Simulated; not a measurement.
# ReZnSr2O6, PBE: a self-consistent calculation at fixed positions

Program: an electronic-structure code (development build), plane waves with its own PAW datasets. The cell is a known structure type with other elements put in, at an estimated volume. It was generated, and needn't be a real material.

## Input

Lengths are in Å, energies in eV and positions fractional. Keys for the starting density, mixing and convergence are left out.

```yaml
crystal:
  lattice:
    - [0.0, 4.00842802, 4.00842802]
    - [4.00842802, 0.0, 4.00842802]
    - [4.00842802, 4.00842802, 0.0]
  atoms:
    - { symbol: Re, position: [0.0, 0.0, 0.0], spin: 1.0 }
    - { symbol: Zn, position: [0.5, 0.5, 0.5] }
    - { symbol: Sr, position: [0.25, 0.25, 0.25] }
    - { symbol: Sr, position: [0.75, 0.75, 0.75] }
    - { symbol: O, position: [0.764442818, 0.235557182, 0.235557182] }
    - { symbol: O, position: [0.235557182, 0.764442818, 0.764442818] }
    - { symbol: O, position: [0.235557182, 0.764442818, 0.235557182] }
    - { symbol: O, position: [0.764442818, 0.235557182, 0.764442818] }
    - { symbol: O, position: [0.235557182, 0.235557182, 0.764442818] }
    - { symbol: O, position: [0.764442818, 0.764442818, 0.235557182] }
kpoints:
  mp_grid: { grid: [4, 4, 4], shift: [0.0, 0.0, 0.0] }
magnetization:
  spin_polarized: true
scf:
  occupations: { method: gaussian, width: 0.0209 }
hamiltonian:
  pseudopotentials: { kind: paw }
  xc: pbe
basis:
  ecutwfc: 420
```

## Result

- Free energy: -24686.6395 eV per cell, -2468.6639 eV per atom (its zero depends on the PAW datasets)
- Energy extrapolated to zero smearing: -24686.6382 eV per cell
- Valence electrons: 83
- k-points at the start of the run: 8
- Spin: collinear
- Total spin moment of the cell: about 1.0 μB

Electrons near each atom are the smooth valence density's integral over a sphere (radii in Å: Re 1.40, Zn 1.40, Sr 1.40, O 0.95). The spheres may overlap, only waves up to 11 Å⁻¹ are summed, and the values aren't ionic charges. The spin moments are the program's own, from other spheres that don't overlap.

| Atom | Electrons | Spin moment, μB |
|---|---|---|
| Re 1 | 15.00 | 0.41 |
| Zn 2 | 11.45 | 0.01 |
| Sr 3 | 7.97 | 0.01 |
| Sr 4 | 7.97 | 0.01 |
| O 5 | 5.75 | 0.02 |
| O 6 | 5.75 | 0.02 |
| O 7 | 5.75 | 0.02 |
| O 8 | 5.75 | 0.02 |
| O 9 | 5.75 | 0.02 |
| O 10 | 5.75 | 0.02 |

Long-wave Fourier components of the smooth valence density, as its integral over the cell times exp(-iG·r), in electrons:

| h k l | d, Å | Re | Im |
|---|---|---|---|
| 0 0 1 | 4.628 | 4.01 | 0.00 |
| 0 1 0 | 4.628 | 4.01 | 0.00 |
| 1 0 0 | 4.628 | 4.01 | 0.00 |
| 1 1 1 | 4.628 | 4.01 | 0.00 |
| 0 1 1 | 4.008 | 18.0 | 0.00 |
| 1 0 1 | 4.008 | 18.0 | 0.00 |
| 1 1 0 | 4.008 | 18.0 | 0.00 |
| 0 1 -1 | 2.834 | 15.9 | 0.00 |
| 1 0 -1 | 2.834 | 15.9 | 0.00 |
| 1 1 2 | 2.834 | 15.9 | 0.00 |
| 1 -1 0 | 2.834 | 15.9 | 0.00 |
| 1 2 1 | 2.834 | 15.9 | 0.00 |
| 2 1 1 | 2.834 | 15.9 | 0.00 |
| 1 1 -1 | 2.417 | -1.91 | 0.00 |

This state isn't known to be the ground state.
